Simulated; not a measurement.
# Si2Au6, a composed functional: a self-consistent calculation at fixed positions

Program: an electronic-structure code (development build), plane waves with its own PAW datasets. The cell is a known structure type with other elements put in, at an estimated volume. It was generated, and needn't be a real material.

## Input

Lengths are in Å, energies in eV and positions fractional. Keys for the starting density, mixing and convergence are left out.

```yaml
crystal:
  lattice:
    - [5.058923, 0.0, 0.0]
    - [0.0, 5.058923, 0.0]
    - [0.0, 0.0, 5.058923]
  atoms:
    - { symbol: Si, position: [0.0, 0.0, 0.0] }
    - { symbol: Si, position: [0.5, 0.5, 0.5] }
    - { symbol: Au, position: [0.25, 0.0, 0.5] }
    - { symbol: Au, position: [0.5, 0.75, 0.0] }
    - { symbol: Au, position: [0.75, 0.0, 0.5] }
    - { symbol: Au, position: [0.5, 0.25, 0.0] }
    - { symbol: Au, position: [0.0, 0.5, 0.75] }
    - { symbol: Au, position: [0.0, 0.5, 0.25] }
kpoints:
  mp_grid: { grid: [2, 2, 2], shift: [0, 0, 0] }
magnetization:
  spin_polarized: false
scf:
  occupations: { method: methfessel_paxton, width: 0.0185 }
hamiltonian:
  pseudopotentials: { kind: paw }
  xc: { preset: r2scan0, exx: 0.211 }
basis:
  ecutwfc: 500
```

## Result

The hybrid ran on the mesh above. Its free energy and density were then corrected to a 4×4×4 mesh, by adding the change that an r2SCAN run showed between the two meshes.

- Free energy: -80240.6236 eV per cell, -10030.0779 eV per atom (its zero depends on the PAW datasets)
- Valence electrons: 122
- k-points at the start of the run: 4
- Spin: not polarised

Electrons near each atom are the smooth valence density's integral over a sphere (radii in Å: Si 1.40, Au 1.40). The spheres may overlap, only waves up to 11 Å⁻¹ are summed, and the values aren't ionic charges.

| Atom | Electrons |
|---|---|
| Si 1 | 3.09 |
| Si 2 | 3.09 |
| Au 3 | 18.08 |
| Au 4 | 18.08 |
| Au 5 | 18.08 |
| Au 6 | 18.08 |
| Au 7 | 18.08 |
| Au 8 | 18.08 |

Long-wave Fourier components of the smooth valence density, as its integral over the cell times exp(-iG·r), in electrons:

| h k l | d, Å | Re | Im |
|---|---|---|---|
| 0 1 1 | 3.577 | -23.8 | 0.00 |
| 0 1 -1 | 3.577 | -23.8 | 0.00 |
| 1 0 1 | 3.577 | -23.8 | 0.00 |
| 1 0 -1 | 3.577 | -23.8 | 0.00 |
| 1 1 0 | 3.577 | -23.8 | 0.00 |
| 1 -1 0 | 3.577 | -23.8 | 0.00 |
| 0 0 2 | 2.530 | 20.6 | 0.00 |
| 0 2 0 | 2.530 | 20.6 | 0.00 |
| 2 0 0 | 2.530 | 20.6 | 0.00 |
| 0 1 2 | 2.262 | 34.2 | 0.00 |
| 0 1 -2 | 2.262 | 34.2 | 0.00 |
| 0 2 1 | 2.262 | -34.2 | 0.00 |
| 0 2 -1 | 2.262 | -34.2 | 0.00 |
| 1 0 2 | 2.262 | -34.2 | 0.00 |

This state isn't known to be the ground state.
